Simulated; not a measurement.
# Ti2F6Tl2, r2SCAN: a self-consistent calculation at fixed positions

Program: an electronic-structure code (development build), plane waves with its own PAW datasets. The cell is a known structure type with other elements put in, at an estimated volume. It was generated, and needn't be a real material.

## Input

Lengths are in Å, energies in eV and positions fractional. Keys for the starting density, mixing and convergence are left out.

```yaml
crystal:
  lattice:
    - [4.2712022, 0.0, 0.0]
    - [0.0, 4.2712022, 0.0]
    - [0.0, 0.0, 8.54240439]
  atoms:
    - { symbol: Ti, position: [0.0, 0.0, 0.0], spin: 2.0 }
    - { symbol: Ti, position: [0.0, 0.0, 0.5], spin: 2.0 }
    - { symbol: F, position: [0.5, 0.0, 0.0] }
    - { symbol: F, position: [0.5, 0.0, 0.5] }
    - { symbol: F, position: [0.0, 0.5, 0.0] }
    - { symbol: F, position: [0.0, 0.5, 0.5] }
    - { symbol: F, position: [0.0, 0.0, 0.25] }
    - { symbol: F, position: [0.0, 0.0, 0.75] }
    - { symbol: Tl, position: [0.5, 0.5, 0.25] }
    - { symbol: Tl, position: [0.5, 0.5, 0.75] }
kpoints:
  mp_grid: { grid: [4, 4, 2], shift: [0.5, 0.5, 0.5] }
magnetization:
  spin_polarized: true
scf:
  occupations: { method: gaussian, width: 0.0238 }
hamiltonian:
  pseudopotentials: { kind: paw }
  xc: r2scan
basis:
  ecutwfc: 500
```

## Result

- Free energy: -32793.8437 eV per cell, -3279.3844 eV per atom (its zero depends on the PAW datasets)
- Energy extrapolated to zero smearing: -32793.8437 eV per cell
- Valence electrons: 92
- k-points at the start of the run: 16 (the crystal's symmetry wasn't imposed)
- Spin: collinear
- Total spin moment of the cell: about 4.0 μB

Electrons near each atom are the smooth valence density's integral over a sphere (radii in Å: Ti 1.40, F 0.96, Tl 1.40). The spheres may overlap, only waves up to 11 Å⁻¹ are summed, and the values aren't ionic charges. The spin moments are the program's own, from other spheres that don't overlap.

| Atom | Electrons | Spin moment, μB |
|---|---|---|
| Ti 1 | 10.95 | 1.37 |
| Ti 2 | 10.95 | 1.37 |
| F 3 | 6.74 | 0.03 |
| F 4 | 6.74 | 0.03 |
| F 5 | 6.74 | 0.03 |
| F 6 | 6.74 | 0.03 |
| F 7 | 6.74 | 0.02 |
| F 8 | 6.74 | 0.02 |
| Tl 9 | 11.10 | 0.02 |
| Tl 10 | 11.10 | 0.02 |

Long-wave Fourier components of the smooth valence density, as its integral over the cell times exp(-iG·r), in electrons:

| h k l | d, Å | Re | Im |
|---|---|---|---|
| 0 1 0 | 4.271 | 12.2 | 0.00 |
| 1 0 0 | 4.271 | 12.3 | 0.00 |
| 0 0 2 | 4.271 | 12.3 | 0.00 |
| 0 1 1 | 3.820 | -0.04 | 0.00 |
| 0 1 -1 | 3.820 | 0.04 | 0.00 |
| 1 1 0 | 3.020 | 17.6 | 0.00 |
| 1 -1 0 | 3.020 | 17.6 | 0.00 |
| 0 1 2 | 3.020 | 17.7 | 0.00 |
| 0 1 -2 | 3.020 | 17.7 | 0.00 |
| 1 0 2 | 3.020 | 17.6 | 0.00 |
| 1 0 -2 | 3.020 | 17.8 | 0.00 |
| 1 1 1 | 2.848 | 0.09 | 0.00 |
| 1 1 -1 | 2.848 | 0.12 | 0.00 |
| 1 -1 1 | 2.848 | -0.09 | 0.00 |

This state isn't known to be the ground state.
